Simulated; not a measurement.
# Hf4CuSi4, HSE06: a self-consistent calculation at fixed positions

Program: an electronic-structure code (development build), plane waves with its own PAW datasets. The cell is strained, with displaced atoms. It was generated, and needn't be a real material.

## Input

Lengths are in Å, energies in eV and positions fractional. Keys for the starting density, mixing and convergence are left out.

```yaml
crystal:
  lattice:
    - [-0.077732, 3.934141, 0.056162]
    - [4.952775, -2.067552, 0.034946]
    - [-2.070994, 1.884609, -8.281513]
  atoms:
    - { symbol: Hf, position: [0.113098, 0.845076, 0.64247] }
    - { symbol: Hf, position: [0.877955, 0.182628, 0.402839] }
    - { symbol: Hf, position: [0.73991, 0.343246, 0.847031] }
    - { symbol: Hf, position: [0.225678, 0.632013, 0.14706] }
    - { symbol: Cu, position: [0.006377, 0.986419, 0.001569] }
    - { symbol: Si, position: [0.386822, 0.387079, 0.618911] }
    - { symbol: Si, position: [0.617538, 0.631462, 0.391493] }
    - { symbol: Si, position: [0.471087, 0.776888, 0.849355] }
    - { symbol: Si, position: [0.577236, 0.220545, 0.160696] }
kpoints:
  mp_grid: { grid: [3, 3, 1], shift: [0, 0, 0] }
magnetization:
  spin_polarized: false
scf:
  occupations: { method: fermi_dirac }
hamiltonian:
  pseudopotentials: { kind: paw }
  xc: hse06
basis:
  ecutwfc: 420
```

## Result

The hybrid ran on the mesh above. Its free energy and density were then corrected to a 5×4×2 mesh, by adding the change that a PBE run showed between the two meshes.

- Free energy: -72061.9660 eV per cell, -8006.8851 eV per atom (its zero depends on the PAW datasets)
- Valence electrons: 139
- k-points at the start of the run: 5
- Spin: not polarised

Electrons near each atom are the smooth valence density's integral over a sphere (radii in Å: Hf 1.40, Cu 1.40, Si 1.40). The spheres may overlap, only waves up to 11 Å⁻¹ are summed, and the values aren't ionic charges.

| Atom | Electrons |
|---|---|
| Hf 1 | 23.95 |
| Hf 2 | 23.91 |
| Hf 3 | 23.93 |
| Hf 4 | 23.89 |
| Cu 5 | 18.80 |
| Si 6 | 3.73 |
| Si 7 | 3.55 |
| Si 8 | 3.75 |
| Si 9 | 3.61 |

Long-wave Fourier components of the smooth valence density, as its integral over the cell times exp(-iG·r), in electrons:

| h k l | d, Å | Re | Im |
|---|---|---|---|
| 0 0 1 | 8.280 | 10.4 | 5.47 |
| 0 1 0 | 4.755 | 8.75 | -2.29 |
| 0 1 -1 | 4.658 | -11.1 | -0.21 |
| 0 0 2 | 4.140 | 5.23 | -1.48 |
| 0 1 1 | 3.738 | -8.95 | 10.5 |
| 1 -1 1 | 3.659 | 41.9 | -2.39 |
| 0 1 -2 | 3.601 | -32.9 | -5.39 |
| 1 0 0 | 3.585 | 40.4 | 0.89 |
| 1 -1 0 | 3.553 | -22.7 | -3.51 |
| 1 0 1 | 3.410 | -14.3 | -4.12 |
| 1 0 -1 | 3.182 | 7.71 | -3.58 |
| 1 -1 2 | 3.173 | 7.38 | 6.12 |
| 1 -1 -1 | 2.975 | -35.6 | -6.75 |
| 1 0 2 | 2.847 | -37.8 | -0.43 |

This state isn't known to be the ground state.
